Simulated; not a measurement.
# Mn2S4Cs4, LDA +U: a self-consistent calculation at fixed positions

Program: an electronic-structure code (development build), plane waves with its own PAW datasets. The cell is strained, with displaced atoms. It was generated, and needn't be a real material.

## Input

Lengths are in Å, energies in eV and positions fractional. Keys for the starting density, mixing and convergence are left out.

```yaml
crystal:
  lattice:
    - [-0.158185, 0.021845, 6.564117]
    - [7.237162, -0.037914, -0.187163]
    - [3.663249, 6.933906, -3.352172]
  atoms:
    - { symbol: Mn, position: [0.252804, 0.002223, 0.000194] }
    - { symbol: Mn, position: [0.754893, 0.002688, 0.005352] }
    - { symbol: S, position: [0.91509, 0.275614, 0.805933] }
    - { symbol: S, position: [0.08639, 0.72765, 0.187473] }
    - { symbol: S, position: [0.59931, 0.078537, 0.189322] }
    - { symbol: S, position: [0.40497, 0.928312, 0.800766] }
    - { symbol: Cs, position: [0.148188, 0.189354, 0.297836] }
    - { symbol: Cs, position: [0.844417, 0.808657, 0.702002] }
    - { symbol: Cs, position: [0.348403, 0.48628, 0.697808] }
    - { symbol: Cs, position: [0.651315, 0.503023, 0.303469] }
kpoints:
  mp_grid: { grid: [3, 3, 3], shift: [0.0, 0.0, 0.5] }
magnetization:
  spin_polarized: false
scf:
  occupations: { method: gaussian, width: 0.1224 }
  lower_state_search: "off"
hamiltonian:
  pseudopotentials: { kind: paw }
  xc: lda
  hubbard:
    projectors: all-electron-ortho-atomic
    sites: [{ species: Mn, l: d, u_eff: 4.3 }]
basis:
  ecutwfc: 420
```

## Result

- Free energy: -33178.3461 eV per cell, -3317.8346 eV per atom (its zero depends on the PAW datasets)
- Energy extrapolated to zero smearing: -33178.3457 eV per cell
- Valence electrons: 90
- k-points at the start of the run: 14
- Spin: not polarised

Electrons near each atom are the smooth valence density's integral over a sphere (radii in Å: Mn 1.40, S 1.32, Cs 1.40). The spheres may overlap, only waves up to 11 Å⁻¹ are summed, and the values aren't ionic charges.

| Atom | Electrons |
|---|---|
| Mn 1 | 14.22 |
| Mn 2 | 14.23 |
| S 3 | 5.24 |
| S 4 | 5.25 |
| S 5 | 5.27 |
| S 6 | 5.23 |
| Cs 7 | 6.68 |
| Cs 8 | 6.68 |
| Cs 9 | 6.68 |
| Cs 10 | 6.68 |

Eigenvalues of the Hubbard occupation matrices (for one spin):

- Mn 1 3d: 0.13 0.14 0.66 0.97 0.98
- Mn 2 3d: 0.13 0.14 0.64 0.97 0.98

Long-wave Fourier components of the smooth valence density, as its integral over the cell times exp(-iG·r), in electrons:

| h k l | d, Å | Re | Im |
|---|---|---|---|
| 0 0 1 | 6.963 | 26.4 | -0.24 |
| 0 1 0 | 6.443 | 26.4 | -1.03 |
| 0 1 1 | 6.391 | 26.5 | -0.75 |
| 1 0 0 | 5.947 | 0.57 | 0.23 |
| 1 0 -1 | 5.918 | -0.17 | 0.32 |
| 1 -1 -1 | 4.983 | 0.17 | -0.24 |
| 1 1 0 | 4.741 | -0.77 | 0.11 |
| 1 -1 0 | 4.075 | 2.30 | -0.12 |
| 1 -1 -2 | 4.030 | -2.84 | -0.45 |
| 0 1 -1 | 3.924 | 31.3 | 0.13 |
| 1 1 -1 | 3.923 | 1.06 | 1.16 |
| 1 1 1 | 3.916 | -1.32 | -0.46 |
| 0 1 2 | 3.889 | 30.8 | -1.13 |
| 1 0 1 | 3.800 | 1.21 | -0.24 |

This state isn't known to be the ground state.
